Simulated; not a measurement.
# Mg11F24, r2SCAN: a self-consistent calculation at fixed positions

Program: an electronic-structure code (development build), plane waves with its own PAW datasets. The cell is a crystal's, with a point defect. It was generated, and needn't be a real material.

## Input

Lengths are in Å, energies in eV and positions fractional. Keys for the starting density, mixing and convergence are left out.

```yaml
crystal:
  lattice:
    - [4.6042897, 4.6042897, 0.0]
    - [-4.6042897, 4.6042897, 0.0]
    - [0.0, 0.0, 9.1164936]
  atoms:
    - { symbol: Mg, position: [0.0, 0.0, 0.333333333] }
    - { symbol: Mg, position: [0.0, 0.0, 0.666666667] }
    - { symbol: Mg, position: [0.5, 0.5, 0.0] }
    - { symbol: Mg, position: [0.5, 0.5, 0.333333333] }
    - { symbol: Mg, position: [0.5, 0.5, 0.666666667] }
    - { symbol: Mg, position: [0.5, 0.0, 0.166666667] }
    - { symbol: Mg, position: [0.5, 0.0, 0.5] }
    - { symbol: Mg, position: [0.5, 0.0, 0.833333333] }
    - { symbol: Mg, position: [0.0, 0.5, 0.166666667] }
    - { symbol: Mg, position: [0.0, 0.5, 0.5] }
    - { symbol: Mg, position: [0.0, 0.5, 0.833333333] }
    - { symbol: F, position: [0.324589303, 0.0, 0.0], spin: 0.3333 }
    - { symbol: F, position: [0.304, 0.0, 0.333333333] }
    - { symbol: F, position: [0.304, 0.0, 0.666666667] }
    - { symbol: F, position: [0.804, 0.5, 0.0] }
    - { symbol: F, position: [0.804, 0.5, 0.333333333] }
    - { symbol: F, position: [0.804, 0.5, 0.666666667] }
    - { symbol: F, position: [0.675410697, 0.0, 0.0], spin: 0.3333 }
    - { symbol: F, position: [0.696, 0.0, 0.333333333] }
    - { symbol: F, position: [0.696, 0.0, 0.666666667] }
    - { symbol: F, position: [0.196, 0.5, 0.0] }
    - { symbol: F, position: [0.196, 0.5, 0.333333333] }
    - { symbol: F, position: [0.196, 0.5, 0.666666667] }
    - { symbol: F, position: [0.5, 0.696, 0.166666667] }
    - { symbol: F, position: [0.5, 0.696, 0.5] }
    - { symbol: F, position: [0.5, 0.696, 0.833333333] }
    - { symbol: F, position: [0.0, 0.209242481, 0.177927279], spin: 0.3333 }
    - { symbol: F, position: [0.0, 0.196, 0.5] }
    - { symbol: F, position: [0.0, 0.209242481, 0.822072721], spin: 0.3333 }
    - { symbol: F, position: [0.5, 0.304, 0.166666667] }
    - { symbol: F, position: [0.5, 0.304, 0.5] }
    - { symbol: F, position: [0.5, 0.304, 0.833333333] }
    - { symbol: F, position: [0.0, 0.790757519, 0.177927279], spin: 0.3333 }
    - { symbol: F, position: [0.0, 0.804, 0.5] }
    - { symbol: F, position: [0.0, 0.790757519, 0.822072721], spin: 0.3333 }
kpoints:
  mp_grid: { grid: [3, 3, 2], shift: [0.0, 0.0, 0.5] }
magnetization:
  spin_polarized: true
scf:
  occupations: { method: fermi_dirac, width: 0.0189 }
hamiltonian:
  pseudopotentials: { kind: paw }
  xc: r2scan
basis:
  ecutwfc: 500
```

## Result

- Free energy: -40678.7246 eV per cell, -1162.2493 eV per atom (its zero depends on the PAW datasets)
- Energy extrapolated to zero smearing: -40678.7158 eV per cell
- Valence electrons: 278
- k-points at the start of the run: 4
- Spin: collinear

Electrons near each atom are the smooth valence density's integral over a sphere (radii in Å: Mg 1.40, F 0.96). The spheres may overlap, only waves up to 11 Å⁻¹ are summed, and the values aren't ionic charges. The spin moments are the program's own, from other spheres that don't overlap.

| Atom | Electrons | Spin moment, μB |
|---|---|---|
| Mg 1 | 9.95 | 0.00 |
| Mg 2 | 9.95 | 0.00 |
| Mg 3 | 9.92 | 0.00 |
| Mg 4 | 9.92 | 0.00 |
| Mg 5 | 9.92 | 0.00 |
| Mg 6 | 10.15 | 0.00 |
| Mg 7 | 9.92 | 0.00 |
| Mg 8 | 10.15 | 0.00 |
| Mg 9 | 10.18 | 0.00 |
| Mg 10 | 9.92 | 0.00 |
| Mg 11 | 10.18 | 0.00 |
| F 12 | 6.64 | 0.34 |
| F 13 | 6.80 | 0.02 |
| F 14 | 6.80 | 0.02 |
| F 15 | 6.79 | 0.05 |
| F 16 | 6.80 | 0.03 |
| F 17 | 6.80 | 0.03 |
| F 18 | 6.64 | 0.34 |
| F 19 | 6.80 | 0.02 |
| F 20 | 6.80 | 0.02 |
| F 21 | 6.79 | 0.05 |
| F 22 | 6.80 | 0.03 |
| F 23 | 6.80 | 0.03 |
| F 24 | 6.81 | 0.00 |
| F 25 | 6.81 | 0.01 |
| F 26 | 6.81 | 0.00 |
| F 27 | 6.69 | 0.22 |
| F 28 | 6.81 | 0.01 |
| F 29 | 6.69 | 0.22 |
| F 30 | 6.81 | 0.00 |
| F 31 | 6.81 | 0.01 |
| F 32 | 6.81 | 0.00 |
| F 33 | 6.69 | 0.22 |
| F 34 | 6.81 | 0.01 |
| F 35 | 6.69 | 0.22 |

Long-wave Fourier components of the smooth valence density, as its integral over the cell times exp(-iG·r), in electrons:

| h k l | d, Å | Re | Im |
|---|---|---|---|
| 0 0 1 | 9.117 | -11.1 | 0.00 |
| 0 1 0 | 6.511 | -11.1 | 0.00 |
| 1 0 0 | 6.511 | -10.4 | 0.00 |
| 0 1 1 | 5.299 | -10.1 | 0.00 |
| 0 1 -1 | 5.299 | -10.1 | 0.00 |
| 1 0 1 | 5.299 | -11.6 | 0.00 |
| 1 0 -1 | 5.299 | -11.6 | 0.00 |
| 1 1 0 | 4.604 | -11.7 | 0.00 |
| 1 -1 0 | 4.604 | -11.7 | 0.00 |
| 0 0 2 | 4.558 | -11.2 | 0.00 |
| 1 1 1 | 4.110 | -10.7 | 0.00 |
| 1 1 -1 | 4.110 | -10.7 | 0.00 |
| 1 -1 1 | 4.110 | -10.7 | 0.00 |
| 1 -1 -1 | 4.110 | -10.7 | 0.00 |

This state isn't known to be the ground state.
